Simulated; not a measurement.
# YPb3, PBE: a self-consistent calculation at fixed positions

Program: an electronic-structure code (development build), plane waves with its own PAW datasets. The cell is strained, with displaced atoms. It was generated, and needn't be a real material.

## Input

Lengths are in Å, energies in eV and positions fractional. Keys for the starting density, mixing and convergence are left out.

```yaml
crystal:
  lattice:
    - [4.79926, -0.062713, -0.065759]
    - [-0.062713, 4.788547, 0.065324]
    - [-0.065759, 0.065324, 4.862763]
  atoms:
    - { symbol: "Y", position: [0.050024, 0.00041, 0.030358] }
    - { symbol: Pb, position: [0.97607, 0.505154, 0.490781] }
    - { symbol: Pb, position: [0.395522, 0.933886, 0.526529] }
    - { symbol: Pb, position: [0.469517, 0.517159, 0.988606] }
kpoints:
  mp_grid: { grid: [4, 4, 4], shift: [0.0, 0.5, 0.5] }
magnetization:
  spin_polarized: false
scf:
  occupations: { method: fermi_dirac }
  lower_state_search: "off"
hamiltonian:
  pseudopotentials: { kind: paw }
  xc: pbe
basis:
  ecutwfc: 420
```

## Result

- Free energy: -39567.8474 eV per cell, -9891.9619 eV per atom (its zero depends on the PAW datasets)
- Energy extrapolated to zero smearing: -39567.8044 eV per cell
- Valence electrons: 53
- k-points at the start of the run: 32
- Spin: not polarised

Electrons near each atom are the smooth valence density's integral over a sphere (radii in Å: Y 1.40, Pb 1.40). The spheres may overlap, only waves up to 11 Å⁻¹ are summed, and the values aren't ionic charges.

| Atom | Electrons |
|---|---|
| Y 1 | 8.92 |
| Pb 2 | 12.12 |
| Pb 3 | 12.21 |
| Pb 4 | 12.11 |

Long-wave Fourier components of the smooth valence density, as its integral over the cell times exp(-iG·r), in electrons:

| h k l | d, Å | Re | Im |
|---|---|---|---|
| 0 0 1 | 4.860 | -2.86 | 0.42 |
| 1 0 0 | 4.797 | -0.95 | -9.41 |
| 0 1 0 | 4.786 | -3.69 | 5.75 |
| 1 0 -1 | 3.461 | -5.23 | 3.65 |
| 0 1 1 | 3.456 | -2.40 | -2.73 |
| 1 -1 0 | 3.432 | -2.86 | -3.02 |
| 1 0 1 | 3.369 | -3.80 | -2.90 |
| 0 1 -1 | 3.366 | -1.21 | -2.72 |
| 1 1 0 | 3.345 | 1.53 | -9.49 |
| 1 -1 -1 | 2.855 | 25.3 | 4.66 |
| 1 1 -1 | 2.756 | 20.4 | 6.31 |
| 1 1 1 | 2.756 | 21.7 | 5.26 |
| 1 -1 1 | 2.755 | 23.8 | 2.30 |
| 0 0 2 | 2.430 | 20.5 | -1.83 |

This state isn't known to be the ground state.
